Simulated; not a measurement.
# Si8Sr4Pd8, PBE: a self-consistent calculation at fixed positions

Program: an electronic-structure code (development build), plane waves with its own PAW datasets. The cell is a slab in vacuum. It was generated, and needn't be a real material.

## Input

Lengths are in Å, energies in eV and positions fractional. Keys for the starting density, mixing and convergence are left out.

```yaml
crystal:
  lattice:
    - [4.451236, 0.0, 0.0]
    - [2.231588, 5.513247, 0.0]
    - [0.0, 0.0, 23.548443]
  atoms:
    - { symbol: Si, position: [0.28199, 0.384214, 0.083832] }
    - { symbol: Si, position: [0.180982, 0.717905, 0.252124] }
    - { symbol: Si, position: [0.044852, 0.999956, 0.421248] }
    - { symbol: Si, position: [0.902966, 0.29276, 0.588243] }
    - { symbol: Si, position: [0.523026, 0.951878, 0.129561] }
    - { symbol: Si, position: [0.418831, 0.256464, 0.288817] }
    - { symbol: Si, position: [0.214803, 0.569709, 0.460502] }
    - { symbol: Si, position: [0.125787, 0.887402, 0.630746] }
    - { symbol: Sr, position: [0.965384, 0.022709, 0.019541] }
    - { symbol: Sr, position: [0.84761, 0.316128, 0.188935] }
    - { symbol: Sr, position: [0.727628, 0.64655, 0.349813] }
    - { symbol: Sr, position: [0.570009, 0.94657, 0.526395] }
    - { symbol: Pd, position: [0.111637, 0.757853, 0.154547] }
    - { symbol: Pd, position: [0.993327, 0.043457, 0.316072] }
    - { symbol: Pd, position: [0.825144, 0.372669, 0.485169] }
    - { symbol: Pd, position: [0.753645, 0.663019, 0.649804] }
    - { symbol: Pd, position: [0.724334, 0.607968, 0.063571] }
    - { symbol: Pd, position: [0.580675, 0.919039, 0.234092] }
    - { symbol: Pd, position: [0.441689, 0.213824, 0.400566] }
    - { symbol: Pd, position: [0.299762, 0.505573, 0.564734] }
kpoints:
  mp_grid: { grid: [4, 3, 1], shift: [0.5, 0.0, 0.0] }
magnetization:
  spin_polarized: false
scf:
  occupations: { method: fermi_dirac }
  lower_state_search: "off"
hamiltonian:
  pseudopotentials: { kind: paw }
  xc: pbe
basis:
  ecutwfc: 420
```

## Result

- Free energy: -75056.5839 eV per cell, -3752.8292 eV per atom (its zero depends on the PAW datasets)
- Energy extrapolated to zero smearing: -75056.3903 eV per cell
- Valence electrons: 216
- k-points at the start of the run: 6
- Spin: not polarised

Electrons near each atom are the smooth valence density's integral over a sphere (radii in Å: Si 1.40, Sr 1.40, Pd 1.40). The spheres may overlap, only waves up to 11 Å⁻¹ are summed, and the values aren't ionic charges.

| Atom | Electrons |
|---|---|
| Si 1 | 3.22 |
| Si 2 | 3.61 |
| Si 3 | 3.35 |
| Si 4 | 3.36 |
| Si 5 | 3.41 |
| Si 6 | 3.48 |
| Si 7 | 3.43 |
| Si 8 | 3.13 |
| Sr 9 | 7.98 |
| Sr 10 | 8.09 |
| Sr 11 | 8.08 |
| Sr 12 | 8.07 |
| Pd 13 | 17.44 |
| Pd 14 | 17.46 |
| Pd 15 | 17.39 |
| Pd 16 | 17.16 |
| Pd 17 | 17.31 |
| Pd 18 | 17.56 |
| Pd 19 | 17.35 |
| Pd 20 | 17.32 |

Long-wave Fourier components of the smooth valence density, as its integral over the cell times exp(-iG·r), in electrons:

| h k l | d, Å | Re | Im |
|---|---|---|---|
| 0 0 1 | 23.548 | -48.4 | -73.5 |
| 0 0 2 | 11.774 | 15.7 | -39.2 |
| 0 0 3 | 7.849 | 0.51 | 4.08 |
| 0 0 4 | 5.887 | -7.64 | -13.1 |
| 0 1 0 | 5.513 | -5.59 | 16.1 |
| 0 1 1 | 5.368 | 9.93 | -4.64 |
| 0 1 -1 | 5.368 | 15.0 | 55.3 |
| 0 1 2 | 4.993 | 10.3 | 9.08 |
| 0 1 -2 | 4.993 | -78.2 | -48.1 |
| 0 0 5 | 4.710 | 4.59 | -10.4 |
| 0 1 3 | 4.512 | 1.62 | 17.7 |
| 0 1 -3 | 4.512 | 24.9 | -3.80 |
| 1 1 0 | 4.129 | -7.14 | -5.50 |
| 1 0 0 | 4.126 | 4.63 | 28.6 |

This state isn't known to be the ground state.
